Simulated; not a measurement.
# LaBi2O4I, a composed functional: a self-consistent calculation at fixed positions

Program: an electronic-structure code (development build), plane waves with its own PAW datasets. The cell is strained, with displaced atoms. It was generated, and needn't be a real material.

## Input

Lengths are in Å, energies in eV and positions fractional. Keys for the starting density, mixing and convergence are left out.

```yaml
crystal:
  lattice:
    - [3.784521, 0.133524, 0.041765]
    - [0.133524, 4.132035, 0.009396]
    - [0.100796, 0.022676, 9.468658]
  atoms:
    - { symbol: La, position: [0.000553, 0.993879, 0.994064] }
    - { symbol: Bi, position: [0.478077, 0.47888, 0.737644] }
    - { symbol: Bi, position: [0.478155, 0.526717, 0.274656] }
    - { symbol: O, position: [0.482403, 0.003724, 0.866471] }
    - { symbol: O, position: [0.033653, 0.551321, 0.843098] }
    - { symbol: O, position: [0.479957, 0.018962, 0.147649] }
    - { symbol: O, position: [0.98746, 0.529284, 0.164372] }
    - { symbol: I, position: [0.022883, 0.983136, 0.509851] }
kpoints:
  mp_grid: { grid: [3, 3, 1], shift: [0, 0, 0] }
magnetization:
  spin_polarized: false
scf:
  occupations: { method: fermi_dirac }
hamiltonian:
  pseudopotentials: { kind: paw }
  xc: { preset: r2scan0, exx: 0.236 }
basis:
  ecutwfc: 500
```

## Result

The hybrid ran on the mesh above. Its free energy and density were then corrected to a 5×5×2 mesh, by adding the change that an r2SCAN run showed between the two meshes.

- Free energy: -40886.7961 eV per cell, -5110.8495 eV per atom (its zero depends on the PAW datasets)
- Valence electrons: 82
- k-points at the start of the run: 5
- Spin: not polarised

Electrons near each atom are the smooth valence density's integral over a sphere (radii in Å: La 1.40, Bi 1.40, O 0.95, I 1.40). The spheres may overlap, only waves up to 11 Å⁻¹ are summed, and the values aren't ionic charges.

| Atom | Electrons |
|---|---|
| La 1 | 8.39 |
| Bi 2 | 12.81 |
| Bi 3 | 12.66 |
| O 4 | 5.79 |
| O 5 | 5.84 |
| O 6 | 5.72 |
| O 7 | 5.76 |
| I 8 | 15.16 |

Long-wave Fourier components of the smooth valence density, as the integral over the cell of the density times exp(-iG·r), in electrons:

| h k l | d, Å | Re | Im |
|---|---|---|---|
| 0 0 1 | 9.467 | 4.27 | 0.94 |
| 0 0 2 | 4.734 | -7.87 | 0.84 |
| 0 1 0 | 4.125 | -0.82 | 3.81 |
| 0 1 1 | 3.786 | -0.95 | 0.53 |
| 1 0 0 | 3.778 | -1.41 | -6.20 |
| 0 1 -1 | 3.776 | -4.50 | -1.12 |
| 1 0 1 | 3.535 | -3.81 | 1.66 |
| 1 0 -1 | 3.483 | -6.16 | -0.11 |
| 0 0 3 | 3.156 | -17.9 | 3.56 |
| 0 1 2 | 3.115 | 30.8 | -1.82 |
| 0 1 -2 | 3.104 | 33.7 | 2.22 |
| 1 0 2 | 2.984 | 27.9 | -1.20 |
| 1 0 -2 | 2.922 | 24.9 | 3.08 |
| 1 1 0 | 2.884 | 11.1 | 3.85 |

This state isn't known to be the ground state.
